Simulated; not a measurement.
# Cu2S4, a composed functional: a self-consistent calculation at fixed positions

Program: an electronic-structure code (development build), plane waves with its own PAW datasets. The cell is a crystal's, with a point defect. It was generated, and needn't be a real material.

## Input

Lengths are in Å, energies in eV and positions fractional. Keys for the starting density, mixing and convergence are left out.

```yaml
crystal:
  lattice:
    - [0.078622, 5.258937, 0.055854]
    - [5.282158, 0.078622, 0.024115]
    - [2.65809, 2.617131, -4.861719]
  atoms:
    - { symbol: Cu, position: [0.013488, 0.494584, 0.983291] }
    - { symbol: Cu, position: [0.507345, 0.994471, 0.993994] }
    - { symbol: S, position: [0.337557, 0.344005, 0.743208] }
    - { symbol: S, position: [0.666397, 0.1049, 0.218857] }
    - { symbol: S, position: [0.875131, 0.867612, 0.77186] }
    - { symbol: S, position: [0.119974, 0.661244, 0.229551] }
kpoints:
  mp_grid: { grid: [4, 4, 4], shift: [0.5, 0.5, 0.0] }
magnetization:
  spin_polarized: false
scf:
  occupations: { method: fermi_dirac }
  lower_state_search: "off"
hamiltonian:
  pseudopotentials: { kind: paw }
  xc:
    exchange: { pbe: { weight: 1.0, kappa: 0.875, mu: 0.2584 } }
    correlation: { pbe: { weight: 1.0, beta: 0.066 } }
basis:
  ecutwfc: 420
```

## Result

- Free energy: -16923.0819 eV per cell, -2820.5136 eV per atom (its zero depends on the PAW datasets)
- Energy extrapolated to zero smearing: -16922.9615 eV per cell
- Valence electrons: 62
- k-points at the start of the run: 32
- Spin: not polarised

Electrons near each atom are the smooth valence density's integral over a sphere (radii in Å: Cu 1.40, S 1.32). The spheres may overlap, only waves up to 11 Å⁻¹ are summed, and the values aren't ionic charges.

| Atom | Electrons |
|---|---|
| Cu 1 | 19.04 |
| Cu 2 | 19.08 |
| S 3 | 5.19 |
| S 4 | 5.15 |
| S 5 | 5.26 |
| S 6 | 5.11 |

Long-wave Fourier components of the smooth valence density, as its integral over the cell times exp(-iG·r), in electrons:

| h k l | d, Å | Re | Im |
|---|---|---|---|
| 0 0 1 | 4.901 | 35.5 | 2.50 |
| 1 0 0 | 4.673 | 1.69 | -0.51 |
| 0 1 0 | 4.665 | 1.58 | 0.62 |
| 0 1 1 | 4.632 | 2.38 | -1.16 |
| 1 0 1 | 4.592 | 1.81 | 1.15 |
| 1 1 1 | 3.782 | -31.1 | -2.56 |
| 1 -1 0 | 3.671 | -30.6 | 3.51 |
| 1 1 0 | 3.025 | -29.4 | 10.9 |
| 1 1 2 | 2.964 | -27.1 | -12.7 |
| 1 -1 -1 | 2.950 | -29.1 | -4.55 |
| 1 -1 1 | 2.926 | -28.8 | 10.3 |
| 1 0 -1 | 2.801 | -0.70 | -0.87 |
| 0 1 -1 | 2.789 | -0.30 | 1.58 |
| 0 1 2 | 2.768 | -1.01 | -2.03 |

This state isn't known to be the ground state.
